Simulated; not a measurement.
# Cu2Al6V2, r2SCAN: a self-consistent calculation at fixed positions

Program: an electronic-structure code (development build), plane waves with its own PAW datasets. The cell is a known structure type with other elements put in, at an estimated volume. It was generated, and needn't be a real material.

## Input

Lengths are in Å, energies in eV and positions fractional. Keys for the starting density, mixing and convergence are left out.

```yaml
crystal:
  lattice:
    - [2.854355, 4.943885, 0.0]
    - [-2.854355, 4.943885, 0.0]
    - [0.0, -3.295924, 5.396984]
  atoms:
    - { symbol: Cu, position: [0.14183, 0.14183, 0.42549] }
    - { symbol: Cu, position: [0.85817, 0.85817, 0.57451] }
    - { symbol: Al, position: [0.44695, 0.71405, 0.2295] }
    - { symbol: Al, position: [0.0685, 0.44695, 0.2295] }
    - { symbol: Al, position: [0.71405, 0.0685, 0.2295] }
    - { symbol: Al, position: [0.55305, 0.28595, 0.7705] }
    - { symbol: Al, position: [0.9315, 0.55305, 0.7705] }
    - { symbol: Al, position: [0.28595, 0.9315, 0.7705] }
    - { symbol: V, position: [0.35471, 0.35471, 0.06413] }
    - { symbol: V, position: [0.64529, 0.64529, 0.93587] }
kpoints:
  mp_grid: { grid: [4, 4, 4], shift: [0.0, 0.0, 0.0] }
magnetization:
  spin_polarized: false
scf:
  occupations: { method: fermi_dirac }
  lower_state_search: "off"
hamiltonian:
  pseudopotentials: { kind: paw }
  xc: r2scan
basis:
  ecutwfc: 500
```

## Result

- Free energy: -22325.2272 eV per cell, -2232.5227 eV per atom (its zero depends on the PAW datasets)
- Energy extrapolated to zero smearing: -22325.1101 eV per cell
- Valence electrons: 82
- k-points at the start of the run: 14
- Spin: not polarised

Electrons near each atom are the smooth valence density's integral over a sphere (radii in Å: Cu 1.40, Al 1.40, V 1.40). The spheres may overlap, only waves up to 11 Å⁻¹ are summed, and the values aren't ionic charges.

| Atom | Electrons |
|---|---|
| Cu 1 | 18.79 |
| Cu 2 | 18.79 |
| Al 3 | 2.64 |
| Al 4 | 2.64 |
| Al 5 | 2.64 |
| Al 6 | 2.64 |
| Al 7 | 2.64 |
| Al 8 | 2.64 |
| V 9 | 13.28 |
| V 10 | 13.28 |

Long-wave Fourier components of the smooth valence density, as its integral over the cell times exp(-iG·r), in electrons:

| h k l | d, Å | Re | Im |
|---|---|---|---|
| 0 0 1 | 5.397 | -8.73 | 0.00 |
| 0 1 0 | 4.728 | 7.15 | 0.00 |
| 1 0 0 | 4.728 | 7.15 | 0.00 |
| 1 1 -1 | 4.728 | 7.15 | 0.00 |
| 0 1 -1 | 4.219 | -12.8 | 0.00 |
| 1 0 -1 | 4.219 | -12.8 | 0.00 |
| 1 1 0 | 4.219 | -12.8 | 0.00 |
| 0 1 1 | 3.132 | -42.2 | 0.00 |
| 1 0 1 | 3.132 | -42.2 | 0.00 |
| 1 1 -2 | 3.132 | -42.2 | 0.00 |
| 1 2 -1 | 2.854 | 43.7 | 0.00 |
| 1 -1 0 | 2.854 | 43.7 | 0.00 |
| 2 1 -1 | 2.854 | 43.7 | 0.00 |
| 0 1 -2 | 2.709 | -4.73 | 0.00 |

This state isn't known to be the ground state.
